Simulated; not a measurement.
# Ho2C4, r2SCAN: a self-consistent calculation at fixed positions

Program: an electronic-structure code (development build), plane waves with its own PAW datasets. The cell is strained, with displaced atoms. It was generated, and needn't be a real material.

## Input

Lengths are in Å, energies in eV and positions fractional. Keys for the starting density, mixing and convergence are left out.

```yaml
crystal:
  lattice:
    - [-1.84821, 5.449322, 3.066016]
    - [3.648306, -0.011041, -0.008883]
    - [1.826129, 1.823541, -3.091719]
  atoms:
    - { symbol: Ho, position: [0.022552, 0.02652, 0.002964] }
    - { symbol: Ho, position: [0.514702, 0.036456, 0.482864] }
    - { symbol: C, position: [0.190726, 0.377677, 0.413014] }
    - { symbol: C, position: [0.672901, 0.429183, 0.914911] }
    - { symbol: C, position: [0.298901, 0.638146, 0.052582] }
    - { symbol: C, position: [0.809502, 0.608252, 0.6065] }
kpoints:
  mp_grid: { grid: [3, 6, 5], shift: [0.0, 0.5, 0.5] }
magnetization:
  spin_polarized: false
scf:
  occupations: { method: fermi_dirac }
  lower_state_search: standard
hamiltonian:
  pseudopotentials: { kind: paw }
  xc: r2scan
basis:
  ecutwfc: 500
```

## Result

- Free energy: -23663.2058 eV per cell, -3943.8676 eV per atom (its zero depends on the PAW datasets)
- Energy extrapolated to zero smearing: -23662.8760 eV per cell
- Valence electrons: 58
- k-points at the start of the run: 45
- Spin: not polarised

Electrons near each atom are the smooth valence density's integral over a sphere (radii in Å: Ho 1.40, C 1.06). The spheres may overlap, only waves up to 11 Å⁻¹ are summed, and the values aren't ionic charges.

| Atom | Electrons |
|---|---|
| Ho 1 | 18.99 |
| Ho 2 | 19.02 |
| C 3 | 3.96 |
| C 4 | 4.07 |
| C 5 | 3.95 |
| C 6 | 4.02 |

Long-wave Fourier components of the smooth valence density, as the integral over the cell of the density times exp(-iG·r), in electrons:

| h k l | d, Å | Re | Im |
|---|---|---|---|
| 1 0 0 | 6.244 | -0.24 | -1.18 |
| 0 0 1 | 3.587 | 0.54 | -1.07 |
| 1 -1 0 | 3.159 | 0.62 | -2.06 |
| 0 1 1 | 3.151 | -1.28 | -0.64 |
| 1 -1 -1 | 3.146 | 20.8 | 0.33 |
| 1 0 1 | 3.141 | 20.1 | -2.45 |
| 0 1 0 | 3.132 | 19.8 | -4.84 |
| 2 0 0 | 3.122 | 20.1 | -7.08 |
| 1 0 -1 | 3.081 | 28.0 | -4.36 |
| 2 -1 0 | 2.583 | 31.8 | 0.45 |
| 1 1 1 | 2.568 | 31.0 | -6.56 |
| 2 -1 -1 | 2.559 | 0.26 | 0.61 |
| 1 1 0 | 2.541 | -0.05 | -0.43 |
| 2 0 1 | 2.382 | -0.88 | -2.91 |

This state isn't known to be the ground state. Spin polarisation was switched off, and a magnetic state may lie much lower.
